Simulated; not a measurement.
# NdZn3, PBE: a self-consistent calculation at fixed positions

Program: an electronic-structure code (development build), plane waves with its own PAW datasets. The cell is a known structure type with other elements put in, at an estimated volume. It was generated, and needn't be a real material.

## Input

Lengths are in Å, energies in eV and positions fractional. Keys for the starting density, mixing and convergence are left out.

```yaml
crystal:
  lattice:
    - [4.270133, 0.0, 0.0]
    - [0.0, 4.270133, 0.0]
    - [0.0, 0.0, 4.270133]
  atoms:
    - { symbol: Nd, position: [0.0, 0.0, 0.0] }
    - { symbol: Zn, position: [0.0, 0.5, 0.5] }
    - { symbol: Zn, position: [0.5, 0.0, 0.5] }
    - { symbol: Zn, position: [0.5, 0.5, 0.0] }
kpoints:
  mp_grid: { grid: [4, 4, 4], shift: [0.5, 0.5, 0.5] }
magnetization:
  spin_polarized: false
scf:
  occupations: { method: fermi_dirac }
  lower_state_search: "off"
hamiltonian:
  pseudopotentials: { kind: paw }
  xc: pbe
basis:
  ecutwfc: 420
```

## Result

- Free energy: -17286.9866 eV per cell, -4321.7466 eV per atom (its zero depends on the PAW datasets)
- Energy extrapolated to zero smearing: -17286.6496 eV per cell
- Valence electrons: 50
- k-points at the start of the run: 4
- Spin: not polarised

Electrons near each atom are the smooth valence density's integral over a sphere (radii in Å: Nd 1.40, Zn 1.40). The spheres may overlap, only waves up to 11 Å⁻¹ are summed, and the values aren't ionic charges.

| Atom | Electrons |
|---|---|
| Nd 1 | 11.53 |
| Zn 2 | 11.13 |
| Zn 3 | 11.13 |
| Zn 4 | 11.13 |

Long-wave Fourier components of the smooth valence density, as its integral over the cell times exp(-iG·r), in electrons:

| h k l | d, Å | Re | Im |
|---|---|---|---|
| 0 0 1 | 4.270 | -0.60 | 0.00 |
| 0 1 0 | 4.270 | -0.60 | 0.00 |
| 1 0 0 | 4.270 | -0.60 | 0.00 |
| 0 1 1 | 3.019 | -1.92 | 0.00 |
| 0 1 -1 | 3.019 | -1.92 | 0.00 |
| 1 0 1 | 3.019 | -1.92 | 0.00 |
| 1 0 -1 | 3.019 | -1.92 | 0.00 |
| 1 1 0 | 3.019 | -1.92 | 0.00 |
| 1 -1 0 | 3.019 | -1.92 | 0.00 |
| 1 1 1 | 2.465 | 27.1 | 0.00 |
| 1 1 -1 | 2.465 | 27.1 | 0.00 |
| 1 -1 1 | 2.465 | 27.1 | 0.00 |
| 1 -1 -1 | 2.465 | 27.1 | 0.00 |
| 0 0 2 | 2.135 | 23.8 | 0.00 |

This state isn't known to be the ground state.
